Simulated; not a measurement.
# B4Tl2Zn2, r2SCAN: a self-consistent calculation at fixed positions

Program: an electronic-structure code (development build), plane waves with its own PAW datasets. The cell is a known structure type with other elements put in, at an estimated volume. It was generated, and needn't be a real material.

## Input

Lengths are in Å, energies in eV and positions fractional. Keys for the starting density, mixing and convergence are left out.

```yaml
crystal:
  lattice:
    - [0.0, 4.947185, 0.0]
    - [4.947185, 0.0, 0.0]
    - [2.473592, 2.473592, -4.919672]
  atoms:
    - { symbol: B, position: [0.375, 0.355, 0.75] }
    - { symbol: B, position: [0.645, 0.125, 0.25] }
    - { symbol: B, position: [0.875, 0.895, 0.75] }
    - { symbol: B, position: [0.105, 0.625, 0.25] }
    - { symbol: Tl, position: [0.5, 0.5, 0.0] }
    - { symbol: Tl, position: [0.25, 0.75, 0.5] }
    - { symbol: Zn, position: [0.0, 0.0, 0.0] }
    - { symbol: Zn, position: [0.75, 0.25, 0.5] }
kpoints:
  mp_grid: { grid: [4, 4, 4], shift: [0.0, 0.0, 0.0] }
magnetization:
  spin_polarized: false
scf:
  occupations: { method: fermi_dirac }
  lower_state_search: "off"
hamiltonian:
  pseudopotentials: { kind: paw }
  xc: r2scan
basis:
  ecutwfc: 500
```

## Result

- Free energy: -30182.5353 eV per cell, -3772.8169 eV per atom (its zero depends on the PAW datasets)
- Energy extrapolated to zero smearing: -30182.4581 eV per cell
- Valence electrons: 62
- k-points at the start of the run: 13
- Spin: not polarised

Electrons near each atom are the smooth valence density's integral over a sphere (radii in Å: B 1.15, Tl 1.40, Zn 1.40). The spheres may overlap, only waves up to 11 Å⁻¹ are summed, and the values aren't ionic charges.

| Atom | Electrons |
|---|---|
| B 1 | 2.73 |
| B 2 | 2.73 |
| B 3 | 2.73 |
| B 4 | 2.73 |
| Tl 5 | 11.70 |
| Tl 6 | 11.70 |
| Zn 7 | 11.74 |
| Zn 8 | 11.74 |

Long-wave Fourier components of the smooth valence density, as its integral over the cell times exp(-iG·r), in electrons:

| h k l | d, Å | Re | Im |
|---|---|---|---|
| 0 1 0 | 4.420 | 0.94 | -0.94 |
| 0 1 1 | 4.420 | 0.94 | 0.94 |
| 1 0 0 | 4.420 | 0.94 | 0.94 |
| 1 0 1 | 4.420 | 0.94 | -0.94 |
| 1 -1 -1 | 2.851 | 29.3 | -4.86 |
| 1 1 0 | 2.851 | 29.3 | 4.86 |
| 1 1 2 | 2.851 | 29.3 | -4.86 |
| 1 -1 1 | 2.851 | 29.3 | 4.86 |
| 0 1 -1 | 2.734 | 1.56 | 1.56 |
| 1 0 -1 | 2.734 | 1.56 | -1.56 |
| 0 1 2 | 2.734 | 1.56 | -1.56 |
| 1 0 2 | 2.734 | 1.56 | 1.56 |
| 0 2 1 | 2.474 | 22.3 | 0.00 |
| 2 0 1 | 2.474 | 22.3 | 0.00 |

This state isn't known to be the ground state.
